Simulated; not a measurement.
# C2H6, r2SCAN: a self-consistent calculation at fixed positions

Program: an electronic-structure code (development build), plane waves with its own PAW datasets. The system is an isolated atom, molecule or cluster in a periodic box.

## Input

Lengths are in Å, energies in eV and positions fractional. Keys for the starting density, mixing and convergence are left out.

```yaml
crystal:
  lattice:
    - [9.978135, 0.0, 0.0]
    - [0.0, 9.863501, 0.0]
    - [0.0, 0.0, 9.230456]
  atoms:
    - { symbol: C, position: [0.451469539, 0.435553696, 0.512432448] }
    - { symbol: C, position: [0.566209916, 0.53678344, 0.488975454] }
    - { symbol: H, position: [0.35851359, 0.491516198, 0.516204565] }
    - { symbol: H, position: [0.464532877, 0.387777883, 0.612446326] }
    - { symbol: H, position: [0.449647485, 0.362680253, 0.427030288] }
    - { symbol: H, position: [0.606667055, 0.520705939, 0.387553674] }
    - { symbol: H, position: [0.64148641, 0.520524301, 0.567824818] }
    - { symbol: H, position: [0.528226147, 0.637319747, 0.497591024] }
kpoints:
  mp_grid: { grid: [1, 1, 1], shift: [0.0, 0.0, 0.0] }
magnetization:
  spin_polarized: false
scf:
  occupations: { method: fermi_dirac }
  lower_state_search: "off"
hamiltonian:
  pseudopotentials: { kind: paw }
  xc: r2scan
basis:
  ecutwfc: 500
```

## Result

- Free energy: -600.3813 eV per cell, -75.0477 eV per atom (its zero depends on the PAW datasets)
- Energy extrapolated to zero smearing: -600.3813 eV per cell
- Valence electrons: 14
- k-points at the start of the run: 1
- Spin: not polarised

Electrons near each atom are the smooth valence density's integral over a sphere (radii in Å: C 1.06, H 0.66). The spheres may overlap, only waves up to 11 Å⁻¹ are summed, and the values aren't ionic charges.

| Atom | Electrons |
|---|---|
| C 1 | 4.72 |
| C 2 | 4.76 |
| H 3 | 0.90 |
| H 4 | 0.94 |
| H 5 | 0.91 |
| H 6 | 0.96 |
| H 7 | 0.93 |
| H 8 | 0.92 |

Long-wave Fourier components of the smooth valence density, as its integral over the cell times exp(-iG·r), in electrons:

| h k l | d, Å | Re | Im |
|---|---|---|---|
| 1 0 0 | 9.978 | -11.9 | 0.65 |
| 0 1 0 | 9.864 | -12.1 | -1.05 |
| 0 0 1 | 9.230 | -12.7 | 0.09 |
| 1 1 0 | 7.015 | 8.67 | 0.27 |
| 1 -1 0 | 7.015 | 11.6 | -1.76 |
| 1 0 1 | 6.776 | 11.1 | -0.57 |
| 1 0 -1 | 6.776 | 10.4 | -0.46 |
| 0 1 1 | 6.740 | 11.2 | 0.77 |
| 0 1 -1 | 6.740 | 10.6 | 0.91 |
| 1 1 1 | 5.585 | -8.50 | -0.18 |
| 1 1 -1 | 5.585 | -7.27 | -0.26 |
| 1 -1 1 | 5.585 | -10.6 | 1.44 |
| 1 -1 -1 | 5.585 | -10.5 | 1.37 |
| 2 0 0 | 4.989 | 7.04 | -0.81 |

This state isn't known to be the ground state.
